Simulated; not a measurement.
# NiAgO2, B3LYP: a self-consistent calculation at fixed positions

Program: an electronic-structure code (development build), plane waves with its own PAW datasets. The cell is strained, with displaced atoms. It was generated, and needn't be a real material.

## Input

Lengths are in Å, energies in eV and positions fractional. Keys for the starting density, mixing and convergence are left out.

```yaml
crystal:
  lattice:
    - [2.983662, -0.001736, -0.005536]
    - [-1.493334, 2.575647, 0.006751]
    - [-0.010531, -1.706934, 6.189185]
  atoms:
    - { symbol: Ni, position: [0.512448, 0.943492, 0.515479], spin: 2.0 }
    - { symbol: Ag, position: [0.964341, 0.956637, 0.983046] }
    - { symbol: O, position: [0.109846, 0.228227, 0.347681] }
    - { symbol: O, position: [0.875846, 0.783599, 0.639196] }
kpoints:
  mp_grid: { grid: [7, 7, 3], shift: [0, 0, 0] }
magnetization:
  spin_polarized: true
scf:
  occupations: { method: methfessel_paxton, width: 0.0599 }
hamiltonian:
  pseudopotentials: { kind: paw }
  xc: b3lyp
basis:
  ecutwfc: 420
```

## Result

- Free energy: -14585.1090 eV per cell, -3646.2773 eV per atom (its zero depends on the PAW datasets)
- Energy extrapolated to zero smearing: -14585.1090 eV per cell
- Valence electrons: 49
- k-points at the start of the run: 74
- Spin: collinear
- Total spin moment of the cell: about 1.0 μB

Electrons near each atom are the smooth valence density's integral over a sphere (radii in Å: Ni 1.38, Ag 1.40, O 0.95). The spheres may overlap, only waves up to 11 Å⁻¹ are summed, and the values aren't ionic charges. The spin moments are the program's own, from other spheres that don't overlap.

| Atom | Electrons | Spin moment, μB |
|---|---|---|
| Ni 1 | 18.83 | 0.78 |
| Ag 2 | 18.04 | 0.00 |
| O 3 | 5.65 | 0.09 |
| O 4 | 5.85 | 0.04 |

Long-wave Fourier components of the smooth valence density, as its integral over the cell times exp(-iG·r), in electrons:

| h k l | d, Å | Re | Im |
|---|---|---|---|
| 0 0 1 | 6.192 | -6.42 | 3.09 |
| 0 0 2 | 3.096 | 23.6 | -0.05 |
| 1 -1 0 | 2.560 | 6.12 | 5.15 |
| 1 0 0 | 2.555 | 4.35 | 3.71 |
| 0 1 -1 | 2.549 | 5.15 | -4.01 |
| 1 0 -1 | 2.487 | 23.5 | 1.47 |
| 1 -1 1 | 2.485 | 21.3 | -5.45 |
| 0 1 0 | 2.483 | 23.1 | 7.07 |
| 1 -1 -1 | 2.262 | 13.7 | -5.61 |
| 1 0 1 | 2.254 | 13.6 | 0.58 |
| 0 1 -2 | 2.249 | 12.5 | 7.38 |
| 1 0 -2 | 2.121 | -7.17 | -0.96 |
| 0 1 1 | 2.119 | -7.88 | 0.56 |
| 1 -1 2 | 2.116 | -5.05 | 7.05 |

This state isn't known to be the ground state.
